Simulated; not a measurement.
# PdCl4Tl2Be, PBE: a self-consistent calculation at fixed positions

Program: an electronic-structure code (development build), plane waves with its own PAW datasets. The cell is a crystal's, with a point defect. It was generated, and needn't be a real material.

## Input

Lengths are in Å, energies in eV and positions fractional. Keys for the starting density, mixing and convergence are left out.

```yaml
crystal:
  lattice:
    - [7.334092, -0.015908, -0.005696]
    - [-0.015908, 7.354192, -0.00475]
    - [-0.003405, -0.002839, 4.374551]
  atoms:
    - { symbol: Pd, position: [0.012334, 0.023885, 0.0721] }
    - { symbol: Cl, position: [0.25708, 0.243761, 0.998604] }
    - { symbol: Cl, position: [0.794388, 0.225869, 0.007103] }
    - { symbol: Cl, position: [0.781194, 0.749293, 0.043613] }
    - { symbol: Cl, position: [0.210885, 0.798698, 0.026869] }
    - { symbol: Tl, position: [0.969178, 0.4563, 0.502781] }
    - { symbol: Tl, position: [0.475326, 0.996816, 0.482756] }
    - { symbol: Be, position: [0.439235, 0.453019, 0.583726] }
kpoints:
  mp_grid: { grid: [3, 3, 4], shift: [0.5, 0.0, 0.5] }
magnetization:
  spin_polarized: false
scf:
  occupations: { method: fermi_dirac }
  lower_state_search: "off"
hamiltonian:
  pseudopotentials: { kind: paw }
  xc: pbe
basis:
  ecutwfc: 420
```

## Result

- Free energy: -34273.8092 eV per cell, -4284.2261 eV per atom (its zero depends on the PAW datasets)
- Energy extrapolated to zero smearing: -34273.7944 eV per cell
- Valence electrons: 74
- k-points at the start of the run: 18
- Spin: not polarised

Electrons near each atom are the smooth valence density's integral over a sphere (radii in Å: Pd 1.40, Cl 1.28, Tl 1.40, Be 1.31). The spheres may overlap, only waves up to 11 Å⁻¹ are summed, and the values aren't ionic charges.

| Atom | Electrons |
|---|---|
| Pd 1 | 17.38 |
| Cl 2 | 6.16 |
| Cl 3 | 6.30 |
| Cl 4 | 6.11 |
| Cl 5 | 6.27 |
| Tl 6 | 11.11 |
| Tl 7 | 11.10 |
| Be 8 | 1.03 |

Long-wave Fourier components of the smooth valence density, as its integral over the cell times exp(-iG·r), in electrons:

| h k l | d, Å | Re | Im |
|---|---|---|---|
| 0 1 0 | 7.354 | 18.4 | -5.88 |
| 1 0 0 | 7.334 | 19.2 | -1.51 |
| 1 -1 0 | 5.204 | -2.56 | -1.53 |
| 1 1 0 | 5.182 | -3.22 | -9.02 |
| 0 0 1 | 4.375 | 13.7 | -9.11 |
| 0 1 -1 | 3.762 | 13.3 | 7.53 |
| 1 0 -1 | 3.760 | 15.3 | 4.33 |
| 0 1 1 | 3.757 | 15.5 | -7.23 |
| 1 0 1 | 3.754 | 15.7 | -6.80 |
| 0 2 0 | 3.677 | 11.8 | 1.94 |
| 2 0 0 | 3.667 | 12.9 | 6.35 |
| 1 -1 -1 | 3.349 | 26.9 | 4.49 |
| 1 -1 1 | 3.348 | 26.5 | -5.11 |
| 1 1 -1 | 3.346 | 26.4 | 6.19 |

This state isn't known to be the ground state.
